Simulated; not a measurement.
# Ti4Ge4Er4, PBE: a self-consistent calculation at fixed positions

Program: an electronic-structure code (development build), plane waves with its own PAW datasets. The cell matches entry 1532022 of the Crystallography Open Database, at 1.028 times its volume per atom.

## Input

Lengths are in Å, energies in eV and positions fractional. Keys for the starting density, mixing and convergence are left out.

```yaml
crystal:
  lattice:
    - [4.04750363, 0.0, 7.61212841]
    - [0.0, 4.04750363, 0.0]
    - [4.04750363, 0.0, -7.61212841]
  atoms:
    - { symbol: Ti, position: [0.375, 0.25, 0.375], spin: 1.0 }
    - { symbol: Ti, position: [0.875, 0.25, 0.875], spin: 1.0 }
    - { symbol: Ti, position: [0.125, 0.75, 0.125], spin: 1.0 }
    - { symbol: Ti, position: [0.625, 0.75, 0.625], spin: 1.0 }
    - { symbol: Ge, position: [0.24955, 0.25, 0.00045] }
    - { symbol: Ge, position: [0.74955, 0.25, 0.50045] }
    - { symbol: Ge, position: [0.25045, 0.75, 0.49955] }
    - { symbol: Ge, position: [0.75045, 0.75, 0.99955] }
    - { symbol: Er, position: [0.45345, 0.25, 0.79655], spin: 3.0 }
    - { symbol: Er, position: [0.95345, 0.25, 0.29655], spin: 3.0 }
    - { symbol: Er, position: [0.04655, 0.75, 0.70345], spin: 3.0 }
    - { symbol: Er, position: [0.54655, 0.75, 0.20345], spin: 3.0 }
kpoints:
  mp_grid: { grid: [3, 5, 3], shift: [0.5, 0.0, 0.5] }
magnetization:
  spin_polarized: true
scf:
  occupations: { method: fermi_dirac }
hamiltonian:
  pseudopotentials: { kind: paw }
  xc: pbe
basis:
  ecutwfc: 420
```

## Result

- Free energy: -75535.3252 eV per cell, -6294.6104 eV per atom (its zero depends on the PAW datasets)
- Energy extrapolated to zero smearing: -75534.9486 eV per cell
- Valence electrons: 192
- k-points at the start of the run: 23 (the crystal's symmetry wasn't imposed)
- Spin: collinear
- Total spin moment of the cell: about 11.5 μB

Electrons near each atom are the smooth valence density's integral over a sphere (radii in Å: Ti 1.40, Ge 1.40, Er 1.40). The spheres may overlap, only waves up to 11 Å⁻¹ are summed, and the values aren't ionic charges. The spin moments are the program's own, from other spheres that don't overlap.

| Atom | Electrons | Spin moment, μB |
|---|---|---|
| Ti 1 | 10.86 | 0.18 |
| Ti 2 | 10.86 | 0.18 |
| Ti 3 | 10.86 | 0.18 |
| Ti 4 | 10.86 | 0.18 |
| Ge 5 | 13.16 | -0.01 |
| Ge 6 | 13.16 | -0.01 |
| Ge 7 | 13.16 | -0.01 |
| Ge 8 | 13.16 | -0.01 |
| Er 9 | 19.93 | 2.61 |
| Er 10 | 19.93 | 2.61 |
| Er 11 | 19.93 | 2.61 |
| Er 12 | 19.93 | 2.61 |

Long-wave Fourier components of the smooth valence density, as its integral over the cell times exp(-iG·r), in electrons:

| h k l | d, Å | Re | Im |
|---|---|---|---|
| 1 0 -1 | 7.612 | -0.54 | 0.00 |
| 2 0 -2 | 3.806 | -35.6 | 0.00 |
| 2 0 0 | 3.574 | 10.8 | 0.00 |
| 0 0 2 | 3.574 | -10.8 | 0.00 |
| 1 1 -1 | 3.574 | 10.8 | 0.01 |
| 1 -1 -1 | 3.574 | -10.8 | 0.01 |
| 1 1 1 | 2.862 | -66.1 | -0.01 |
| 1 -1 1 | 2.862 | 66.1 | -0.01 |
| 3 0 -1 | 2.773 | -50.6 | 0.00 |
| 1 0 -3 | 2.773 | 50.6 | 0.00 |
| 2 1 -2 | 2.773 | -50.6 | -0.01 |
| 2 -1 -2 | 2.773 | 50.6 | -0.01 |
| 2 1 0 | 2.679 | 55.7 | 0.00 |
| 2 -1 0 | 2.679 | -55.7 | 0.00 |

This state isn't known to be the ground state. An open f shell has many self-consistent states, and a run often ends in a higher one.
